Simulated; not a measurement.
# F6VCs2Pb, PBE: a self-consistent calculation at fixed positions

Program: an electronic-structure code (development build), plane waves with its own PAW datasets. The cell is a crystal's, with a point defect. It was generated, and needn't be a real material.

## Input

Lengths are in Å, energies in eV and positions fractional. Keys for the starting density, mixing and convergence are left out.

```yaml
crystal:
  lattice:
    - [0.310834, 4.694935, 4.789891]
    - [4.95454, 0.15229, 4.948436]
    - [4.955806, 4.854746, 0.151023]
  atoms:
    - { symbol: F, position: [0.968751, 0.005661, 0.001572] }
    - { symbol: F, position: [0.825125, 0.199127, 0.208289] }
    - { symbol: V, position: [0.236534, 0.791581, 0.201003] }
    - { symbol: F, position: [0.209017, 0.827628, 0.788311] }
    - { symbol: F, position: [0.830904, 0.229175, 0.782075] }
    - { symbol: F, position: [0.217969, 0.22114, 0.771323] }
    - { symbol: F, position: [0.790827, 0.783828, 0.239747] }
    - { symbol: Cs, position: [0.239145, 0.25934, 0.24013] }
    - { symbol: Cs, position: [0.753057, 0.742332, 0.733248] }
    - { symbol: Pb, position: [0.474724, 0.504771, 0.548143] }
kpoints:
  mp_grid: { grid: [4, 4, 3], shift: [0.0, 0.5, 0.5] }
magnetization:
  spin_polarized: true
scf:
  occupations: { method: fermi_dirac }
hamiltonian:
  pseudopotentials: { kind: paw }
  xc: pbe
total_charge: -1
basis:
  ecutwfc: 420
```

## Result

- Free energy: -30998.6310 eV per cell, -3099.8631 eV per atom (its zero depends on the PAW datasets)
- Energy extrapolated to zero smearing: -30998.5372 eV per cell
- Valence electrons: 88
- k-points at the start of the run: 24
- Spin: collinear
- Total spin moment of the cell: about 4.0 μB

Electrons near each atom are the smooth valence density's integral over a sphere (radii in Å: F 0.96, V 1.40, Cs 1.40, Pb 1.40). The spheres may overlap, only waves up to 11 Å⁻¹ are summed, and the values aren't ionic charges. The spin moments are the program's own, from other spheres that don't overlap.

| Atom | Electrons | Spin moment, μB |
|---|---|---|
| F 1 | 6.60 | -0.37 |
| F 2 | 6.61 | -0.05 |
| V 3 | 11.79 | 2.60 |
| F 4 | 6.61 | -0.05 |
| F 5 | 6.59 | -0.06 |
| F 6 | 6.62 | 0.02 |
| F 7 | 6.62 | -0.02 |
| Cs 8 | 6.71 | 0.04 |
| Cs 9 | 6.71 | 0.05 |
| Pb 10 | 11.87 | 0.12 |

Long-wave Fourier components of the smooth valence density, as its integral over the cell times exp(-iG·r), in electrons:

| h k l | d, Å | Re | Im |
|---|---|---|---|
| 1 1 1 | 5.733 | 8.82 | -3.56 |
| 0 0 1 | 5.502 | 4.79 | -0.89 |
| 0 1 0 | 5.493 | 6.17 | 3.73 |
| 1 0 0 | 5.258 | 7.80 | -6.14 |
| 1 1 0 | 4.786 | 22.9 | -4.09 |
| 0 1 1 | 4.784 | 24.9 | -4.49 |
| 1 0 1 | 4.691 | 16.7 | -3.22 |
| 1 2 1 | 3.499 | 17.2 | -0.75 |
| 1 1 2 | 3.466 | 9.70 | -0.88 |
| 0 1 -1 | 3.358 | 8.08 | 3.01 |
| 2 1 1 | 3.342 | 10.4 | 3.77 |
| 1 0 -1 | 3.280 | 13.5 | 1.76 |
| 1 -1 0 | 3.245 | 10.4 | 3.53 |
| 1 2 2 | 2.987 | -1.22 | 1.78 |

This state isn't known to be the ground state.
